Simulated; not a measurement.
# Sb4Ni2S8, LDA +U: a self-consistent calculation at fixed positions

Program: an electronic-structure code (development build), plane waves with its own PAW datasets. The cell is a known structure type with other elements put in, then strained and with its atoms displaced. It was generated, and needn't be a real material.

## Input

Lengths are in Å, energies in eV and positions fractional. Keys for the starting density, mixing and convergence are left out.

```yaml
crystal:
  lattice:
    - [0.051271, 5.493551, 5.417156]
    - [5.419467, 0.135916, 5.332511]
    - [5.417819, 5.407258, 0.137564]
  atoms:
    - { symbol: Sb, position: [0.624546, 0.619282, 0.626928], spin: 0.0 }
    - { symbol: Sb, position: [0.111479, 0.625113, 0.627176], spin: 0.0 }
    - { symbol: Sb, position: [0.62256, 0.621769, 0.131411], spin: 0.0 }
    - { symbol: Sb, position: [0.611815, 0.126703, 0.638085], spin: 0.0 }
    - { symbol: Ni, position: [0.015531, 0.999096, 0.99291], spin: 2.0 }
    - { symbol: Ni, position: [0.25274, 0.260696, 0.241961], spin: 2.0 }
    - { symbol: S, position: [0.383638, 0.373959, 0.392587], spin: 0.0 }
    - { symbol: S, position: [0.4085, 0.867256, 0.859633], spin: 0.0 }
    - { symbol: S, position: [0.39186, 0.379545, 0.84236], spin: 0.0 }
    - { symbol: S, position: [0.863943, 0.393489, 0.87176], spin: 0.0 }
    - { symbol: S, position: [0.831126, 0.388826, 0.383763], spin: 0.0 }
    - { symbol: S, position: [0.870803, 0.867026, 0.868673], spin: 0.0 }
    - { symbol: S, position: [0.366261, 0.851714, 0.392736], spin: 0.0 }
    - { symbol: S, position: [0.855209, 0.871497, 0.40993], spin: 0.0 }
kpoints:
  mp_grid: { grid: [3, 3, 3], shift: [0.0, 0.0, 0.0] }
magnetization:
  spin_polarized: true
scf:
  occupations: { method: fermi_dirac, width: 0.091 }
hamiltonian:
  pseudopotentials: { kind: paw }
  xc: lda
  hubbard:
    projectors: all-electron-ortho-atomic
    sites: [{ species: Ni, l: d, u_eff: 3.01 }]
basis:
  ecutwfc: 420
```

## Result

- Free energy: -43843.4226 eV per cell, -3131.6730 eV per atom (its zero depends on the PAW datasets)
- Energy extrapolated to zero smearing: -43843.3079 eV per cell
- Valence electrons: 144
- k-points at the start of the run: 14
- Spin: collinear
- Total spin moment of the cell: about 2.3 μB

Electrons near each atom are the smooth valence density's integral over a sphere (radii in Å: Sb 1.40, Ni 1.38, S 1.32). The spheres may overlap, only waves up to 11 Å⁻¹ are summed, and the values aren't ionic charges. The spin moments are the program's own, from other spheres that don't overlap.

| Atom | Electrons | Spin moment, μB |
|---|---|---|
| Sb 1 | 13.15 | 0.01 |
| Sb 2 | 13.14 | 0.01 |
| Sb 3 | 13.14 | 0.01 |
| Sb 4 | 13.22 | 0.01 |
| Ni 5 | 17.19 | 0.95 |
| Ni 6 | 17.15 | 0.94 |
| S 7 | 5.35 | 0.02 |
| S 8 | 5.39 | 0.02 |
| S 9 | 5.41 | 0.02 |
| S 10 | 5.36 | 0.02 |
| S 11 | 5.38 | 0.02 |
| S 12 | 5.30 | 0.02 |
| S 13 | 5.32 | 0.04 |
| S 14 | 5.35 | 0.04 |

Long-wave Fourier components of the smooth valence density, as its integral over the cell times exp(-iG·r), in electrons:

| h k l | d, Å | Re | Im |
|---|---|---|---|
| 1 1 1 | 6.314 | -3.23 | -5.11 |
| 1 0 0 | 6.235 | -4.85 | 2.45 |
| 0 1 0 | 6.104 | -4.76 | 2.60 |
| 0 0 1 | 6.100 | -2.83 | 5.72 |
| 0 1 1 | 5.393 | 1.14 | 1.00 |
| 1 0 1 | 5.379 | 0.13 | -1.31 |
| 1 1 0 | 5.302 | -0.36 | -0.09 |
| 2 1 1 | 3.857 | 30.3 | -3.45 |
| 1 1 2 | 3.825 | 30.3 | 0.89 |
| 1 2 1 | 3.799 | 30.0 | -1.97 |
| 1 -1 0 | 3.791 | 30.2 | -3.97 |
| 1 0 -1 | 3.763 | 30.1 | -2.12 |
| 0 1 -1 | 3.700 | 29.9 | -3.28 |
| 2 1 2 | 3.289 | 27.2 | -27.2 |

This state isn't known to be the ground state.
